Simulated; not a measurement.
# Ni2Cr4O8, a composed functional: a self-consistent calculation at fixed positions

Program: an electronic-structure code (development build), plane waves with its own PAW datasets. The cell is a known structure type with other elements put in, at an estimated volume. It was generated, and needn't be a real material.

## Input

Lengths are in Å, energies in eV and positions fractional. Keys for the starting density, mixing and convergence are left out.

```yaml
crystal:
  lattice:
    - [0.0, 4.04896314, 4.04896314]
    - [4.04896314, 0.0, 4.04896314]
    - [4.04896314, 4.04896314, 0.0]
  atoms:
    - { symbol: Ni, position: [0.125, 0.125, 0.125] }
    - { symbol: Ni, position: [0.875, 0.875, 0.875] }
    - { symbol: Cr, position: [0.5, 0.5, 0.5] }
    - { symbol: Cr, position: [0.0, 0.5, 0.5] }
    - { symbol: Cr, position: [0.5, 0.5, 0.0] }
    - { symbol: Cr, position: [0.5, 0.0, 0.5] }
    - { symbol: O, position: [0.2611, 0.2611, 0.2611] }
    - { symbol: O, position: [0.2833, 0.7389, 0.7389] }
    - { symbol: O, position: [0.2611, 0.2611, 0.7167] }
    - { symbol: O, position: [0.7389, 0.2833, 0.7389] }
    - { symbol: O, position: [0.7167, 0.2611, 0.2611] }
    - { symbol: O, position: [0.7389, 0.7389, 0.7389] }
    - { symbol: O, position: [0.2611, 0.7167, 0.2611] }
    - { symbol: O, position: [0.7389, 0.7389, 0.2833] }
kpoints:
  mp_grid: { grid: [4, 4, 4], shift: [0.0, 0.0, 0.0] }
magnetization:
  spin_polarized: false
scf:
  occupations: { method: cold, width: 0.0577 }
  lower_state_search: "off"
hamiltonian:
  pseudopotentials: { kind: paw }
  xc: { exchange: r2scan, correlation: pbe }
basis:
  ecutwfc: 500
```

## Result

- Free energy: -29767.1696 eV per cell, -2126.2264 eV per atom (its zero depends on the PAW datasets)
- Energy extrapolated to zero smearing: -29767.1663 eV per cell
- Valence electrons: 140
- k-points at the start of the run: 8
- Spin: not polarised

Electrons near each atom are the smooth valence density's integral over a sphere (radii in Å: Ni 1.38, Cr 1.40, O 0.95). The spheres may overlap, only waves up to 11 Å⁻¹ are summed, and the values aren't ionic charges.

| Atom | Electrons |
|---|---|
| Ni 1 | 18.15 |
| Ni 2 | 18.15 |
| Cr 3 | 14.57 |
| Cr 4 | 14.57 |
| Cr 5 | 14.57 |
| Cr 6 | 14.57 |
| O 7 | 5.83 |
| O 8 | 5.83 |
| O 9 | 5.83 |
| O 10 | 5.83 |
| O 11 | 5.83 |
| O 12 | 5.83 |
| O 13 | 5.83 |
| O 14 | 5.83 |

Long-wave Fourier components of the smooth valence density, as its integral over the cell times exp(-iG·r), in electrons:

| h k l | d, Å | Re | Im |
|---|---|---|---|
| 0 0 1 | 4.675 | -5.15 | 0.00 |
| 0 1 0 | 4.675 | -5.15 | 0.00 |
| 1 0 0 | 4.675 | -5.15 | 0.00 |
| 1 1 1 | 4.675 | 5.15 | 0.00 |
| 0 1 -1 | 2.863 | 27.2 | 0.00 |
| 1 0 -1 | 2.863 | 27.2 | 0.00 |
| 1 1 2 | 2.863 | -27.2 | 0.00 |
| 1 2 1 | 2.863 | -27.2 | 0.00 |
| 1 -1 0 | 2.863 | 27.2 | 0.00 |
| 2 1 1 | 2.863 | -27.2 | 0.00 |
| 0 1 2 | 2.442 | -32.1 | 0.00 |
| 0 2 1 | 2.442 | -32.1 | 0.00 |
| 1 0 2 | 2.442 | -32.1 | 0.00 |
| 1 1 -1 | 2.442 | 32.1 | 0.00 |

This state isn't known to be the ground state.
